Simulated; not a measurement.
# B6, PBE: a self-consistent calculation at fixed positions

Program: an electronic-structure code (development build), plane waves with its own PAW datasets. The cell is a crystal's, with a point defect. It was generated, and needn't be a real material.

## Input

Lengths are in Å, energies in eV and positions fractional. Keys for the starting density, mixing and convergence are left out.

```yaml
crystal:
  lattice:
    - [4.186684, 0.023505, -0.033171]
    - [0.023505, 4.210248, -0.061688]
    - [-0.033171, -0.061688, 4.200018]
  atoms:
    - { symbol: B, position: [0.496185, 0.512838, 0.196172] }
    - { symbol: B, position: [0.501144, 0.506204, 0.799764] }
    - { symbol: B, position: [0.20104, 0.499042, 0.492653] }
    - { symbol: B, position: [0.787833, 0.496254, 0.499919] }
    - { symbol: B, position: [0.500683, 0.200919, 0.493988] }
    - { symbol: B, position: [0.502988, 0.799183, 0.504257] }
kpoints:
  mp_grid: { grid: [4, 4, 4], shift: [0.5, 0.0, 0.0] }
magnetization:
  spin_polarized: false
scf:
  occupations: { method: fermi_dirac }
  lower_state_search: "off"
hamiltonian:
  pseudopotentials: { kind: paw }
  xc: pbe
basis:
  ecutwfc: 420
```

## Result

- Free energy: -932.2626 eV per cell, -155.3771 eV per atom (its zero depends on the PAW datasets)
- Energy extrapolated to zero smearing: -932.1834 eV per cell
- Valence electrons: 18
- k-points at the start of the run: 32
- Spin: not polarised

Electrons near each atom are the smooth valence density's integral over a sphere (radii in Å: B 1.15). The spheres may overlap, only waves up to 11 Å⁻¹ are summed, and the values aren't ionic charges.

| Atom | Electrons |
|---|---|
| B 1 | 3.37 |
| B 2 | 3.37 |
| B 3 | 3.30 |
| B 4 | 3.41 |
| B 5 | 3.32 |
| B 6 | 3.38 |

Long-wave Fourier components of the smooth valence density, as its integral over the cell times exp(-iG·r), in electrons:

| h k l | d, Å | Re | Im |
|---|---|---|---|
| 0 1 0 | 4.209 | -6.79 | 0.19 |
| 0 0 1 | 4.198 | -6.72 | -0.10 |
| 1 0 0 | 4.186 | -6.89 | 0.06 |
| 0 1 -1 | 3.017 | 1.05 | 0.05 |
| 1 0 -1 | 2.988 | 1.23 | -0.07 |
| 1 1 0 | 2.984 | 1.18 | -0.20 |
| 1 -1 0 | 2.952 | 1.18 | 0.18 |
| 1 0 1 | 2.942 | 1.01 | -0.10 |
| 0 1 1 | 2.930 | 1.00 | 0.14 |
| 1 1 -1 | 2.470 | 1.69 | -0.01 |
| 1 -1 1 | 2.426 | 1.74 | 0.08 |
| 1 -1 -1 | 2.404 | 1.59 | 0.02 |
| 1 1 1 | 2.397 | 1.71 | 0.04 |
| 0 2 0 | 2.104 | 1.73 | -0.12 |

This state isn't known to be the ground state.
